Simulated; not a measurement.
# CrAs, r2SCAN: a self-consistent calculation at fixed positions

Program: an electronic-structure code (development build), plane waves with its own PAW datasets. The cell is a known structure type with other elements put in, at an estimated volume. It was generated, and needn't be a real material.

## Input

Lengths are in Å, energies in eV and positions fractional. Keys for the starting density, mixing and convergence are left out.

```yaml
crystal:
  lattice:
    - [0.0, 2.54779891, 2.54779891]
    - [2.54779891, 0.0, 2.54779891]
    - [2.54779891, 2.54779891, 0.0]
  atoms:
    - { symbol: Cr, position: [0.0, 0.0, 0.0], spin: 3.0 }
    - { symbol: As, position: [0.5, 0.5, 0.5] }
kpoints:
  mp_grid: { grid: [6, 6, 6], shift: [0.0, 0.0, 0.0] }
magnetization:
  spin_polarized: true
scf:
  occupations: { method: gaussian, width: 0.0398 }
hamiltonian:
  pseudopotentials: { kind: paw }
  xc: r2scan
basis:
  ecutwfc: 500
```

## Result

- Free energy: -8247.8424 eV per cell, -4123.9212 eV per atom (its zero depends on the PAW datasets)
- Energy extrapolated to zero smearing: -8247.8422 eV per cell
- Valence electrons: 29
- k-points at the start of the run: 16
- Spin: collinear
- Total spin moment of the cell: about 3.0 μB

Electrons near each atom are the smooth valence density's integral over a sphere (radii in Å: Cr 1.40, As 1.40). The spheres may overlap, only waves up to 11 Å⁻¹ are summed, and the values aren't ionic charges. The spin moments are the program's own, from other spheres that don't overlap.

| Atom | Electrons | Spin moment, μB |
|---|---|---|
| Cr 1 | 13.29 | 2.98 |
| As 2 | 14.38 | -0.18 |

Long-wave Fourier components of the smooth valence density, as the integral over the cell of the density times exp(-iG·r), in electrons:

| h k l | d, Å | Re | Im |
|---|---|---|---|
| 0 0 1 | 2.942 | -0.72 | 0.00 |
| 0 1 0 | 2.942 | -0.72 | 0.00 |
| 1 0 0 | 2.942 | -0.72 | 0.00 |
| 1 1 1 | 2.942 | -0.72 | 0.00 |
| 0 1 1 | 2.548 | 17.3 | 0.00 |
| 1 0 1 | 2.548 | 17.3 | 0.00 |
| 1 1 0 | 2.548 | 17.3 | 0.00 |
| 0 1 -1 | 1.802 | 12.3 | 0.00 |
| 1 0 -1 | 1.802 | 12.3 | 0.00 |
| 1 1 2 | 1.802 | 12.3 | 0.00 |
| 1 2 1 | 1.802 | 12.3 | 0.00 |
| 1 -1 0 | 1.802 | 12.3 | 0.00 |
| 2 1 1 | 1.802 | 12.3 | 0.00 |
| 0 1 2 | 1.536 | -0.49 | 0.00 |

This state isn't known to be the ground state.
